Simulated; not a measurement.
# DyTe5, PBE: a self-consistent calculation at fixed positions

Program: an electronic-structure code (development build), plane waves with its own PAW datasets. The cell is a known structure type with other elements put in, then strained and with its atoms displaced. It was generated, and needn't be a real material.

## Input

Lengths are in Å, energies in eV and positions fractional. Keys for the starting density, mixing and convergence are left out.

```yaml
crystal:
  lattice:
    - [3.229837, 5.419079, 0.058275]
    - [-3.282399, 5.449426, -0.048985]
    - [0.08828, 0.004414, 5.255056]
  atoms:
    - { symbol: Dy, position: [0.991185, 0.029396, 0.036144] }
    - { symbol: Te, position: [0.337685, 0.359, 0.949707] }
    - { symbol: Te, position: [0.712835, 0.630008, 0.99679] }
    - { symbol: Te, position: [0.538887, 0.466732, 0.482492] }
    - { symbol: Te, position: [0.506624, 0.024187, 0.502316] }
    - { symbol: Te, position: [0.965322, 0.522363, 0.450192] }
kpoints:
  mp_grid: { grid: [3, 3, 4], shift: [0.5, 0.5, 0.5] }
magnetization:
  spin_polarized: false
scf:
  occupations: { method: fermi_dirac }
  lower_state_search: "off"
hamiltonian:
  pseudopotentials: { kind: paw }
  xc: pbe
basis:
  ecutwfc: 420
```

## Result

- Free energy: -45501.2336 eV per cell, -7583.5389 eV per atom (its zero depends on the PAW datasets)
- Energy extrapolated to zero smearing: -45500.7892 eV per cell
- Valence electrons: 100
- k-points at the start of the run: 18
- Spin: not polarised

Electrons near each atom are the smooth valence density's integral over a sphere (radii in Å: Dy 1.40, Te 1.40). The spheres may overlap, only waves up to 11 Å⁻¹ are summed, and the values aren't ionic charges.

| Atom | Electrons |
|---|---|
| Dy 1 | 17.75 |
| Te 2 | 14.08 |
| Te 3 | 14.11 |
| Te 4 | 14.06 |
| Te 5 | 14.02 |
| Te 6 | 14.09 |

Long-wave Fourier components of the smooth valence density, as its integral over the cell times exp(-iG·r), in electrons:

| h k l | d, Å | Re | Im |
|---|---|---|---|
| 0 1 0 | 5.608 | -14.2 | -6.70 |
| 1 0 0 | 5.561 | -6.57 | 9.25 |
| 1 1 0 | 5.434 | -8.16 | 0.37 |
| 0 0 1 | 5.253 | 3.30 | -4.70 |
| 0 1 -1 | 3.888 | 7.78 | 0.63 |
| 1 0 1 | 3.876 | 21.7 | -10.4 |
| 0 1 1 | 3.782 | 11.9 | -1.09 |
| 1 1 1 | 3.780 | 11.0 | -4.56 |
| 1 1 -1 | 3.773 | 18.7 | 0.46 |
| 1 0 -1 | 3.764 | 13.5 | 4.69 |
| 1 -1 0 | 3.255 | 21.1 | -9.40 |
| 1 2 0 | 3.178 | 22.1 | -4.77 |
| 2 1 0 | 3.153 | 22.4 | -8.78 |
| 1 -1 1 | 2.809 | 35.2 | 9.01 |

This state isn't known to be the ground state.
